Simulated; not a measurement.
# BrIn2NLi6, r2SCAN: a self-consistent calculation at fixed positions

Program: an electronic-structure code (development build), plane waves with its own PAW datasets. The cell is a known structure type with other elements put in, at an estimated volume. It was generated, and needn't be a real material.

## Input

Lengths are in Å, energies in eV and positions fractional. Keys for the starting density, mixing and convergence are left out.

```yaml
crystal:
  lattice:
    - [0.0, 4.376818, 4.376818]
    - [4.376818, 0.0, 4.376818]
    - [4.376818, 4.376818, 0.0]
  atoms:
    - { symbol: Br, position: [0.0, 0.0, 0.0] }
    - { symbol: In, position: [0.75, 0.75, 0.75] }
    - { symbol: In, position: [0.25, 0.25, 0.25] }
    - { symbol: "N", position: [0.5, 0.5, 0.5] }
    - { symbol: Li, position: [0.6834, 0.3166, 0.6834] }
    - { symbol: Li, position: [0.6834, 0.3166, 0.3166] }
    - { symbol: Li, position: [0.3166, 0.6834, 0.3166] }
    - { symbol: Li, position: [0.3166, 0.6834, 0.6834] }
    - { symbol: Li, position: [0.6834, 0.6834, 0.3166] }
    - { symbol: Li, position: [0.3166, 0.3166, 0.6834] }
kpoints:
  mp_grid: { grid: [4, 4, 4], shift: [0.0, 0.0, 0.0] }
magnetization:
  spin_polarized: false
scf:
  occupations: { method: fermi_dirac }
  lower_state_search: "off"
hamiltonian:
  pseudopotentials: { kind: paw }
  xc: r2scan
basis:
  ecutwfc: 500
```

## Result

- Free energy: -15632.9575 eV per cell, -1563.2957 eV per atom (its zero depends on the PAW datasets)
- Energy extrapolated to zero smearing: -15632.8953 eV per cell
- Valence electrons: 56
- k-points at the start of the run: 8
- Spin: not polarised

Electrons near each atom are the smooth valence density's integral over a sphere (radii in Å: Br 1.40, In 1.40, N 1.02, Li 1.40). The spheres may overlap, only waves up to 11 Å⁻¹ are summed, and the values aren't ionic charges.

| Atom | Electrons |
|---|---|
| Br 1 | 6.09 |
| In 2 | 11.36 |
| In 3 | 11.36 |
| N 4 | 5.29 |
| Li 5 | 3.98 |
| Li 6 | 3.98 |
| Li 7 | 3.98 |
| Li 8 | 3.98 |
| Li 9 | 3.98 |
| Li 10 | 3.98 |

Long-wave Fourier components of the smooth valence density, as its integral over the cell times exp(-iG·r), in electrons:

| h k l | d, Å | Re | Im |
|---|---|---|---|
| 0 0 1 | 5.054 | -5.41 | 0.00 |
| 0 1 0 | 5.054 | -5.41 | 0.00 |
| 1 0 0 | 5.054 | -5.41 | 0.00 |
| 1 1 1 | 5.054 | -5.41 | 0.00 |
| 0 1 1 | 4.377 | -4.32 | 0.00 |
| 1 0 1 | 4.377 | -4.32 | 0.00 |
| 1 1 0 | 4.377 | -4.32 | 0.00 |
| 0 1 -1 | 3.095 | 21.1 | 0.00 |
| 1 0 -1 | 3.095 | 21.1 | 0.00 |
| 1 1 2 | 3.095 | 21.1 | 0.00 |
| 1 2 1 | 3.095 | 21.1 | 0.00 |
| 1 -1 0 | 3.095 | 21.1 | 0.00 |
| 2 1 1 | 3.095 | 21.1 | 0.00 |
| 0 1 2 | 2.639 | -0.66 | 0.00 |

This state isn't known to be the ground state.
